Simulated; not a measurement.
# Br2N2Hf2, PBE: a self-consistent calculation at fixed positions

Program: an electronic-structure code (development build), plane waves with its own PAW datasets. The cell is strained, with displaced atoms. It was generated, and needn't be a real material.

## Input

Lengths are in Å, energies in eV and positions fractional. Keys for the starting density, mixing and convergence are left out.

```yaml
crystal:
  lattice:
    - [4.18474, -0.034826, -0.039593]
    - [-0.030126, 3.676337, 0.037121]
    - [-0.083139, 0.090111, 8.75503]
  atoms:
    - { symbol: Br, position: [0.241363, 0.254452, 0.354479] }
    - { symbol: Br, position: [0.732842, 0.727223, 0.688576] }
    - { symbol: "N", position: [0.289396, 0.201962, 0.950157] }
    - { symbol: "N", position: [0.771277, 0.704423, 0.065341] }
    - { symbol: Hf, position: [0.320504, 0.68853, 0.0682] }
    - { symbol: Hf, position: [0.718557, 0.182579, 0.890451] }
kpoints:
  mp_grid: { grid: [4, 5, 2], shift: [0.0, 0.0, 0.5] }
magnetization:
  spin_polarized: false
scf:
  occupations: { method: fermi_dirac }
  lower_state_search: "off"
hamiltonian:
  pseudopotentials: { kind: paw }
  xc: pbe
basis:
  ecutwfc: 420
```

## Result

- Free energy: -37784.2730 eV per cell, -6297.3788 eV per atom (its zero depends on the PAW datasets)
- Energy extrapolated to zero smearing: -37784.2726 eV per cell
- Valence electrons: 76
- k-points at the start of the run: 20
- Spin: not polarised

Electrons near each atom are the smooth valence density's integral over a sphere (radii in Å: Br 1.40, N 1.02, Hf 1.40). The spheres may overlap, only waves up to 11 Å⁻¹ are summed, and the values aren't ionic charges.

| Atom | Electrons |
|---|---|
| Br 1 | 6.01 |
| Br 2 | 6.23 |
| N 3 | 5.18 |
| N 4 | 4.99 |
| Hf 5 | 24.49 |
| Hf 6 | 24.43 |

Long-wave Fourier components of the smooth valence density, as its integral over the cell times exp(-iG·r), in electrons:

| h k l | d, Å | Re | Im |
|---|---|---|---|
| 0 0 1 | 8.752 | 43.8 | 5.59 |
| 0 0 2 | 4.376 | 19.7 | 5.60 |
| 1 0 0 | 4.184 | -13.6 | 1.68 |
| 1 0 -1 | 3.803 | 12.5 | -0.21 |
| 1 0 1 | 3.748 | -34.6 | -0.37 |
| 0 1 0 | 3.675 | 0.07 | 0.23 |
| 0 1 1 | 3.413 | 14.4 | 11.6 |
| 0 1 -1 | 3.365 | -14.6 | -4.86 |
| 1 0 -2 | 3.053 | 13.6 | -10.6 |
| 1 0 2 | 2.996 | -25.3 | -6.99 |
| 0 0 3 | 2.917 | 5.03 | -3.99 |
| 0 1 2 | 2.843 | 32.8 | 18.7 |
| 0 1 -2 | 2.787 | -36.9 | -7.21 |
| 1 -1 0 | 2.784 | -16.5 | 12.9 |

This state isn't known to be the ground state.
